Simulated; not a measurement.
# Nb2S2C, r2SCAN: a self-consistent calculation at fixed positions

Program: an electronic-structure code (development build), plane waves with its own PAW datasets. The cell is strained, with displaced atoms. It was generated, and needn't be a real material.

## Input

Lengths are in Å, energies in eV and positions fractional. Keys for the starting density, mixing and convergence are left out.

```yaml
crystal:
  lattice:
    - [1.644075, 2.813385, -0.061297]
    - [-1.567334, 2.769079, -0.043013]
    - [-0.072983, -2.01696, 8.706666]
  atoms:
    - { symbol: Nb, position: [0.367849, 0.395169, 0.129235] }
    - { symbol: Nb, position: [0.603899, 0.640412, 0.870605] }
    - { symbol: S, position: [0.241429, 0.2033, 0.689508] }
    - { symbol: S, position: [0.776769, 0.745266, 0.318944] }
    - { symbol: C, position: [0.028442, 0.981486, 0.993775] }
kpoints:
  mp_grid: { grid: [6, 7, 2], shift: [0.0, 0.0, 0.0] }
magnetization:
  spin_polarized: false
scf:
  occupations: { method: fermi_dirac }
  lower_state_search: "off"
hamiltonian:
  pseudopotentials: { kind: paw }
  xc: r2scan
basis:
  ecutwfc: 500
```

## Result

- Free energy: -11195.0265 eV per cell, -2239.0053 eV per atom (its zero depends on the PAW datasets)
- Energy extrapolated to zero smearing: -11195.0087 eV per cell
- Valence electrons: 42
- k-points at the start of the run: 44
- Spin: not polarised

Electrons near each atom are the smooth valence density's integral over a sphere (radii in Å: Nb 1.40, S 1.32, C 1.06). The spheres may overlap, only waves up to 11 Å⁻¹ are summed, and the values aren't ionic charges.

| Atom | Electrons |
|---|---|
| Nb 1 | 11.77 |
| Nb 2 | 11.92 |
| S 3 | 5.54 |
| S 4 | 5.45 |
| C 5 | 4.22 |

Long-wave Fourier components of the smooth valence density, as the integral over the cell of the density times exp(-iG·r), in electrons:

| h k l | d, Å | Re | Im |
|---|---|---|---|
| 0 0 1 | 8.667 | 15.7 | 0.27 |
| 0 0 2 | 4.334 | -3.35 | 0.55 |
| 0 0 3 | 2.889 | -2.98 | -0.09 |
| 1 0 0 | 2.791 | -6.47 | -1.26 |
| 1 1 -1 | 2.784 | -5.54 | 0.07 |
| 1 0 -1 | 2.768 | -2.42 | -0.35 |
| 0 1 0 | 2.732 | -5.91 | 1.33 |
| 1 1 0 | 2.707 | -1.34 | -0.62 |
| 0 1 -1 | 2.696 | -1.80 | -0.63 |
| 1 1 -2 | 2.598 | -5.98 | 0.51 |
| 1 0 1 | 2.558 | -5.70 | -1.57 |
| 0 1 1 | 2.525 | -5.71 | 1.99 |
| 1 0 -2 | 2.505 | 11.8 | 0.20 |
| 0 1 -2 | 2.440 | 11.4 | -0.37 |

This state isn't known to be the ground state.
